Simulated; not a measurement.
# Sr2GaTaO6, a composed functional: a self-consistent calculation at fixed positions

Program: an electronic-structure code (development build), plane waves with its own PAW datasets. The cell is disordered. It was generated, and needn't be a real material.

## Input

Lengths are in Å, energies in eV and positions fractional. Keys for the starting density, mixing and convergence are left out.

```yaml
crystal:
  lattice:
    - [4.573238, -0.138028, 1.355772]
    - [-0.233813, 5.455743, -0.174318]
    - [0.106005, 1.303513, 4.991494]
  atoms:
    - { symbol: Sr, position: [0.253966, 0.317041, 0.947333] }
    - { symbol: Sr, position: [0.879639, 0.875016, 0.642605] }
    - { symbol: Ga, position: [0.853381, 0.383621, 0.599157] }
    - { symbol: Ta, position: [0.582755, 0.593865, 0.253786] }
    - { symbol: O, position: [0.762734, 0.21841, 0.323827] }
    - { symbol: O, position: [0.236124, 0.254508, 0.501607] }
    - { symbol: O, position: [0.730111, 0.276097, 0.011216] }
    - { symbol: O, position: [0.987669, 0.888337, 0.149973] }
    - { symbol: O, position: [0.362204, 0.858952, 0.973856] }
    - { symbol: O, position: [0.560948, 0.009227, 0.241551] }
kpoints:
  mp_grid: { grid: [4, 4, 4], shift: [0.0, 0.0, 0.5] }
magnetization:
  spin_polarized: false
scf:
  occupations: { method: fermi_dirac }
  lower_state_search: "off"
hamiltonian:
  pseudopotentials: { kind: paw }
  xc: { exchange: r2scan, correlation: pbe }
basis:
  ecutwfc: 500
```

## Result

- Free energy: -24242.0759 eV per cell, -2424.2076 eV per atom (its zero depends on the PAW datasets)
- Energy extrapolated to zero smearing: -24242.0026 eV per cell
- Valence electrons: 82
- k-points at the start of the run: 32
- Spin: not polarised

Electrons near each atom are the smooth valence density's integral over a sphere (radii in Å: Sr 1.40, Ga 1.40, Ta 1.40, O 0.95). The spheres may overlap, only waves up to 11 Å⁻¹ are summed, and the values aren't ionic charges.

| Atom | Electrons |
|---|---|
| Sr 1 | 8.27 |
| Sr 2 | 8.27 |
| Ga 3 | 12.81 |
| Ta 4 | 11.04 |
| O 5 | 5.78 |
| O 6 | 5.72 |
| O 7 | 5.78 |
| O 8 | 5.58 |
| O 9 | 5.53 |
| O 10 | 5.58 |

Long-wave Fourier components of the smooth valence density, as its integral over the cell times exp(-iG·r), in electrons:

| h k l | d, Å | Re | Im |
|---|---|---|---|
| 0 1 0 | 5.267 | -1.37 | -12.2 |
| 0 0 1 | 4.780 | -0.70 | -9.13 |
| 1 0 0 | 4.518 | 0.46 | 14.5 |
| 0 1 1 | 4.096 | 10.2 | 2.25 |
| 1 0 1 | 3.961 | -3.78 | 2.99 |
| 1 -1 0 | 3.720 | -0.53 | -0.15 |
| 1 1 1 | 3.290 | 4.83 | -2.82 |
| 1 1 0 | 3.197 | 3.81 | -8.09 |
| 0 1 -1 | 3.161 | 2.27 | 9.77 |
| 1 -1 1 | 3.054 | 0.15 | -2.43 |
| 1 0 -1 | 2.865 | -12.2 | -18.6 |
| 1 -1 -1 | 2.831 | -2.25 | 1.68 |
| 0 2 0 | 2.633 | -7.28 | 17.6 |
| 0 2 1 | 2.604 | -14.6 | -1.73 |

This state isn't known to be the ground state.
